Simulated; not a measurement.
# Rb2F6V2, a composed functional: a self-consistent calculation at fixed positions

Program: an electronic-structure code (development build), plane waves with its own PAW datasets. The cell is strained, with displaced atoms. It was generated, and needn't be a real material.

## Input

Lengths are in Å, energies in eV and positions fractional. Keys for the starting density, mixing and convergence are left out.

```yaml
crystal:
  lattice:
    - [4.183734, -0.070633, -4.125813]
    - [-0.112495, 4.013682, -0.041861]
    - [4.143295, -0.154356, 4.085374]
  atoms:
    - { symbol: Rb, position: [0.020749, 0.994303, 0.018616] }
    - { symbol: Rb, position: [0.562325, 0.022593, 0.485252] }
    - { symbol: F, position: [0.27408, 0.491709, 0.253485] }
    - { symbol: F, position: [0.768352, 0.522291, 0.764973] }
    - { symbol: F, position: [0.31424, 0.489956, 0.739496] }
    - { symbol: F, position: [0.776769, 0.462714, 0.278607] }
    - { symbol: F, position: [0.993848, 0.039913, 0.501417] }
    - { symbol: F, position: [0.498929, 0.984814, 0.009842] }
    - { symbol: V, position: [0.980888, 0.50572, 0.476952] }
    - { symbol: V, position: [0.473824, 0.451113, 0.008225] }
kpoints:
  mp_grid: { grid: [3, 5, 3], shift: [0.5, 0.5, 0.0] }
magnetization:
  spin_polarized: false
scf:
  occupations: { method: fermi_dirac, width: 0.0166 }
  lower_state_search: "off"
hamiltonian:
  pseudopotentials: { kind: paw }
  xc: { exchange: { slater: 0.1, rpw86: 0.9 }, correlation: vwn5 }
basis:
  ecutwfc: 420
```

## Result

- Free energy: -17490.4066 eV per cell, -1749.0407 eV per atom (its zero depends on the PAW datasets)
- Energy extrapolated to zero smearing: -17490.3961 eV per cell
- Valence electrons: 86
- k-points at the start of the run: 23
- Spin: not polarised

Electrons near each atom are the smooth valence density's integral over a sphere (radii in Å: Rb 1.40, F 0.96, V 1.40). The spheres may overlap, only waves up to 11 Å⁻¹ are summed, and the values aren't ionic charges.

| Atom | Electrons |
|---|---|
| Rb 1 | 7.52 |
| Rb 2 | 7.56 |
| F 3 | 6.80 |
| F 4 | 6.74 |
| F 5 | 6.77 |
| F 6 | 6.88 |
| F 7 | 6.79 |
| F 8 | 6.79 |
| V 9 | 13.29 |
| V 10 | 13.00 |

Long-wave Fourier components of the smooth valence density, as its integral over the cell times exp(-iG·r), in electrons:

| h k l | d, Å | Re | Im |
|---|---|---|---|
| 1 0 0 | 5.874 | -1.22 | 1.96 |
| 0 0 1 | 5.812 | -1.09 | -3.86 |
| 1 0 1 | 4.159 | -21.5 | -8.54 |
| 1 0 -1 | 4.105 | -20.6 | -3.53 |
| 0 1 0 | 4.008 | -20.3 | -5.42 |
| 0 1 -1 | 3.385 | 3.61 | -0.09 |
| 1 -1 0 | 3.349 | 1.57 | -0.38 |
| 1 1 0 | 3.275 | 0.94 | 3.22 |
| 0 1 1 | 3.220 | -0.68 | 0.38 |
| 1 -1 1 | 2.969 | 14.8 | 1.94 |
| 2 0 0 | 2.937 | 14.1 | 9.90 |
| 0 0 2 | 2.906 | 13.6 | 3.01 |
| 1 1 -1 | 2.898 | 11.3 | 2.03 |
| 1 -1 -1 | 2.838 | 12.5 | -7.17 |

This state isn't known to be the ground state.
